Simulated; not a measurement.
# PbPd2C2, PBE: a self-consistent calculation at fixed positions

Program: an electronic-structure code (development build), plane waves with its own PAW datasets. The cell is a crystal's, with a point defect. It was generated, and needn't be a real material.

## Input

Lengths are in Å, energies in eV and positions fractional. Keys for the starting density, mixing and convergence are left out.

```yaml
crystal:
  lattice:
    - [-3.032422, 0.071384, 3.099632]
    - [3.028947, -0.040102, 3.096157]
    - [-0.111486, 6.14213, 0.031282]
  atoms:
    - { symbol: Pb, position: [0.014062, 0.045617, 0.029513] }
    - { symbol: Pd, position: [0.997538, 0.459549, 0.272579] }
    - { symbol: Pd, position: [0.50977, 0.032572, 0.74092] }
    - { symbol: C, position: [0.991198, 0.020448, 0.487023] }
    - { symbol: C, position: [0.494672, 0.439954, 0.015322] }
kpoints:
  mp_grid: { grid: [4, 4, 3], shift: [0.5, 0.0, 0.0] }
magnetization:
  spin_polarized: false
scf:
  occupations: { method: fermi_dirac }
  lower_state_search: "off"
hamiltonian:
  pseudopotentials: { kind: paw }
  xc: pbe
basis:
  ecutwfc: 420
```

## Result

- Free energy: -26342.7805 eV per cell, -5268.5561 eV per atom (its zero depends on the PAW datasets)
- Energy extrapolated to zero smearing: -26342.7099 eV per cell
- Valence electrons: 58
- k-points at the start of the run: 24
- Spin: not polarised

Electrons near each atom are the smooth valence density's integral over a sphere (radii in Å: Pb 1.40, Pd 1.40, C 1.06). The spheres may overlap, only waves up to 11 Å⁻¹ are summed, and the values aren't ionic charges.

| Atom | Electrons |
|---|---|
| Pb 1 | 12.16 |
| Pd 2 | 17.25 |
| Pd 3 | 16.98 |
| C 4 | 3.09 |
| C 5 | 3.09 |

Long-wave Fourier components of the smooth valence density, as its integral over the cell times exp(-iG·r), in electrons:

| h k l | d, Å | Re | Im |
|---|---|---|---|
| 0 0 1 | 6.139 | 8.30 | -2.63 |
| 1 0 0 | 4.333 | 9.93 | 0.28 |
| 0 1 0 | 4.330 | 9.88 | -10.9 |
| 1 0 1 | 3.597 | 1.46 | -28.7 |
| 0 1 -1 | 3.570 | 5.47 | -26.2 |
| 0 1 1 | 3.507 | 2.99 | 21.2 |
| 1 0 -1 | 3.486 | 2.89 | 26.1 |
| 1 1 0 | 3.098 | -11.4 | -2.13 |
| 0 0 2 | 3.069 | -11.6 | -0.84 |
| 1 -1 0 | 3.029 | -11.3 | 2.25 |
| 1 1 1 | 2.777 | 1.88 | -2.95 |
| 1 -1 1 | 2.757 | 12.9 | -1.78 |
| 1 1 -1 | 2.754 | 14.2 | 0.26 |
| 1 -1 -1 | 2.678 | 3.92 | 1.87 |

This state isn't known to be the ground state.
